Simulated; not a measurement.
# Mo6Se5, r2SCAN: a self-consistent calculation at fixed positions

Program: an electronic-structure code (development build), plane waves with its own PAW datasets. The system is an isolated atom, molecule or cluster in a periodic box.

## Input

Lengths are in Å, energies in eV and positions fractional. Keys for the starting density, mixing and convergence are left out.

```yaml
crystal:
  lattice:
    - [14.163829, 0.0, 0.0]
    - [0.0, 13.819159, 0.0]
    - [0.0, 0.0, 13.945921]
  atoms:
    - { symbol: Mo, position: [0.652224111, 0.412365638, 0.359281789], spin: 2 }
    - { symbol: Se, position: [0.670347663, 0.512282847, 0.522328003] }
    - { symbol: Mo, position: [0.481994807, 0.503915188, 0.498432717], spin: 2 }
    - { symbol: Mo, position: [0.360791289, 0.648938178, 0.522189277], spin: 2 }
    - { symbol: Mo, position: [0.359486559, 0.546444709, 0.357164565], spin: 2 }
    - { symbol: Mo, position: [0.337501613, 0.380651929, 0.45652689], spin: 2 }
    - { symbol: Mo, position: [0.329652337, 0.479286464, 0.624175105], spin: 2 }
    - { symbol: Se, position: [0.470057916, 0.401387488, 0.334803218] }
    - { symbol: Se, position: [0.476420976, 0.587027633, 0.665196782] }
    - { symbol: Se, position: [0.457108134, 0.337874353, 0.585574672] }
    - { symbol: Se, position: [0.4964997, 0.662125647, 0.408611389] }
kpoints:
  mp_grid: { grid: [1, 1, 1], shift: [0.0, 0.0, 0.0] }
magnetization:
  spin_polarized: true
scf:
  occupations: { method: fermi_dirac }
hamiltonian:
  pseudopotentials: { kind: paw }
  xc: r2scan
basis:
  ecutwfc: 500
```

## Result

- Free energy: -57183.4594 eV per cell, -5198.4963 eV per atom (its zero depends on the PAW datasets)
- Energy extrapolated to zero smearing: -57183.3795 eV per cell
- Valence electrons: 164
- k-points at the start of the run: 1
- Spin: collinear
- Total spin moment of the cell: about 8.0 μB

Electrons near each atom are the smooth valence density's integral over a sphere (radii in Å: Mo 1.40, Se 1.40). The spheres may overlap, only waves up to 11 Å⁻¹ are summed, and the values aren't ionic charges. The spin moments are the program's own, from other spheres that don't overlap.

| Atom | Electrons | Spin moment, μB |
|---|---|---|
| Mo 1 | 12.25 | 2.92 |
| Se 2 | 14.90 | -0.16 |
| Mo 3 | 12.76 | -0.43 |
| Mo 4 | 12.52 | -0.12 |
| Mo 5 | 12.58 | 1.25 |
| Mo 6 | 12.57 | 0.15 |
| Mo 7 | 12.45 | 1.42 |
| Se 8 | 15.20 | -0.05 |
| Se 9 | 15.00 | -0.02 |
| Se 10 | 15.04 | -0.01 |
| Se 11 | 15.13 | -0.02 |

Long-wave Fourier components of the smooth valence density, as its integral over the cell times exp(-iG·r), in electrons:

| h k l | d, Å | Re | Im |
|---|---|---|---|
| 1 0 0 | 14.164 | -122 | -30.4 |
| 0 0 1 | 13.946 | -125 | -11.5 |
| 0 1 0 | 13.819 | -128 | -2.59 |
| 1 0 1 | 9.937 | 97.0 | 31.0 |
| 1 0 -1 | 9.937 | 84.7 | 14.5 |
| 1 1 0 | 9.891 | 94.9 | 20.4 |
| 1 -1 0 | 9.891 | 89.6 | 20.8 |
| 0 1 1 | 9.816 | 90.5 | 8.93 |
| 0 1 -1 | 9.816 | 102 | -7.81 |
| 1 1 1 | 8.068 | -70.1 | -22.8 |
| 1 1 -1 | 8.068 | -67.9 | -2.86 |
| 1 -1 1 | 8.068 | -75.4 | -17.3 |
| 1 -1 -1 | 8.068 | -59.2 | -12.9 |
| 2 0 0 | 7.082 | 39.0 | 42.4 |

This state isn't known to be the ground state.
